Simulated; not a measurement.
# Cd2C2O6, r2SCAN50: a self-consistent calculation at fixed positions

Program: an electronic-structure code (development build), plane waves with its own PAW datasets. The cell matches entry 1011341 of the Crystallography Open Database, at 1.000 times its volume per atom.

## Input

Lengths are in Å, energies in eV and positions fractional. Keys for the starting density, mixing and convergence are left out.

```yaml
crystal:
  lattice:
    - [1.974726, -4.498565, 0.0]
    - [1.974726, -1.815852, -4.115785]
    - [4.136643, 1.815852, 4.115785]
  atoms:
    - { symbol: Cd, position: [0.0, 0.0, 0.0] }
    - { symbol: Cd, position: [0.5, 0.0, 0.5] }
    - { symbol: C, position: [0.75, 0.5, 0.75] }
    - { symbol: C, position: [0.25, 0.5, 0.25] }
    - { symbol: O, position: [0.25, 0.5, 0.75] }
    - { symbol: O, position: [0.25, 0.0, 0.75] }
    - { symbol: O, position: [0.75, 0.0, 0.75] }
    - { symbol: O, position: [0.75, 0.5, 0.25] }
    - { symbol: O, position: [0.75, 0.0, 0.25] }
    - { symbol: O, position: [0.25, 0.0, 0.25] }
kpoints:
  mp_grid: { grid: [3, 3, 2], shift: [0, 0, 0] }
magnetization:
  spin_polarized: false
scf:
  occupations: { method: gaussian, width: 0.0331 }
hamiltonian:
  pseudopotentials: { kind: paw }
  xc: r2scan50
basis:
  ecutwfc: 500
```

## Result

The hybrid ran on the mesh above. Its free energy and density were then corrected to a 5×5×4 mesh, by adding the change that an r2SCAN run showed between the two meshes.

- Free energy: -20399.5638 eV per cell, -2039.9564 eV per atom (its zero depends on the PAW datasets)
- Valence electrons: 84
- k-points at the start of the run: 8
- Spin: not polarised

Electrons near each atom are the smooth valence density's integral over a sphere (radii in Å: Cd 1.40, C 1.06, O 0.95). The spheres may overlap, only waves up to 11 Å⁻¹ are summed, and the values aren't ionic charges.

| Atom | Electrons |
|---|---|
| Cd 1 | 19.93 |
| Cd 2 | 19.93 |
| C 3 | 2.48 |
| C 4 | 2.48 |
| O 5 | 5.61 |
| O 6 | 5.61 |
| O 7 | 5.61 |
| O 8 | 5.61 |
| O 9 | 5.61 |
| O 10 | 5.61 |

Long-wave Fourier components of the smooth valence density, as its integral over the cell times exp(-iG·r), in electrons:

| h k l | d, Å | Re | Im |
|---|---|---|---|
| 0 1 0 | 3.769 | 35.7 | 0.00 |
| 1 0 1 | 3.769 | 35.7 | 0.00 |
| 1 1 -1 | 3.769 | 35.7 | 0.00 |
| 1 1 1 | 2.937 | 20.8 | 0.00 |
| 0 1 -2 | 2.937 | 20.8 | 0.00 |
| 1 0 -1 | 2.937 | 20.8 | 0.00 |
| 0 0 2 | 2.707 | -3.13 | 0.00 |
| 1 2 -1 | 2.457 | 17.8 | 0.00 |
| 1 -1 1 | 2.457 | 17.8 | 0.00 |
| 2 1 0 | 2.457 | 17.8 | 0.00 |
| 2 0 0 | 2.058 | -1.11 | 0.00 |
| 2 2 0 | 2.058 | -1.11 | 0.00 |
| 0 2 -2 | 2.058 | -1.12 | 0.00 |
| 0 2 0 | 1.884 | 35.0 | 0.00 |

This state isn't known to be the ground state.
